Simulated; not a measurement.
# Ge4Ru4Yb2, LDA: a self-consistent calculation at fixed positions

Program: an electronic-structure code (development build), plane waves with its own PAW datasets. The cell is a slab in vacuum. It was generated, and needn't be a real material.

## Input

Lengths are in Å, energies in eV and positions fractional. Keys for the starting density, mixing and convergence are left out.

```yaml
crystal:
  lattice:
    - [5.595171, 0.0, 0.0]
    - [1.713919, 3.92118, 0.0]
    - [0.0, 0.0, 18.154944]
  atoms:
    - { symbol: Ge, position: [0.298314, 0.339866, 0.047242] }
    - { symbol: Ge, position: [0.67371, 0.22116, 0.27661] }
    - { symbol: Ge, position: [0.920691, 0.554835, 0.120134] }
    - { symbol: Ge, position: [0.223698, 0.473073, 0.327143] }
    - { symbol: Ru, position: [0.51673, 0.750488, 0.030655] }
    - { symbol: Ru, position: [0.810539, 0.668623, 0.246976] }
    - { symbol: Ru, position: [0.71754, 0.14847, 0.132439] }
    - { symbol: Ru, position: [0.024011, 0.086475, 0.36068] }
    - { symbol: Yb, position: [0.327534, 0.849708, 0.186351] }
    - { symbol: Yb, position: [0.563617, 0.770261, 0.412926] }
kpoints:
  mp_grid: { grid: [4, 5, 1], shift: [0.5, 0.0, 0.0] }
magnetization:
  spin_polarized: false
scf:
  occupations: { method: fermi_dirac, width: 0.0203 }
  lower_state_search: "off"
hamiltonian:
  pseudopotentials: { kind: paw }
  xc: lda
basis:
  ecutwfc: 420
```

## Result

- Free energy: -67014.6415 eV per cell, -6701.4641 eV per atom (its zero depends on the PAW datasets)
- Energy extrapolated to zero smearing: -67014.6309 eV per cell
- Valence electrons: 168
- k-points at the start of the run: 10
- Spin: not polarised

Electrons near each atom are the smooth valence density's integral over a sphere (radii in Å: Ge 1.40, Ru 1.40, Yb 1.40). The spheres may overlap, only waves up to 11 Å⁻¹ are summed, and the values aren't ionic charges.

| Atom | Electrons |
|---|---|
| Ge 1 | 13.20 |
| Ge 2 | 13.69 |
| Ge 3 | 13.56 |
| Ge 4 | 13.24 |
| Ru 5 | 15.03 |
| Ru 6 | 15.50 |
| Ru 7 | 15.25 |
| Ru 8 | 15.19 |
| Yb 9 | 22.11 |
| Yb 10 | 22.02 |

Long-wave Fourier components of the smooth valence density, as its integral over the cell times exp(-iG·r), in electrons:

| h k l | d, Å | Re | Im |
|---|---|---|---|
| 0 0 1 | 18.155 | 19.9 | -116 |
| 0 0 2 | 9.078 | -19.0 | -7.85 |
| 0 0 3 | 6.052 | 12.0 | -29.6 |
| 1 0 0 | 5.127 | -22.7 | 7.64 |
| 1 0 1 | 4.934 | 2.18 | 0.56 |
| 1 0 -1 | 4.934 | -15.1 | -10.9 |
| 0 0 4 | 4.539 | -17.1 | -4.43 |
| 1 0 2 | 4.464 | -16.9 | -6.30 |
| 1 0 -2 | 4.464 | -19.4 | -9.37 |
| 1 1 0 | 3.977 | -10.1 | -21.3 |
| 0 1 0 | 3.921 | -0.27 | 22.0 |
| 1 0 3 | 3.912 | -2.44 | 0.96 |
| 1 0 -3 | 3.912 | 2.40 | -21.9 |
| 1 1 1 | 3.885 | -15.1 | 7.96 |

This state isn't known to be the ground state.
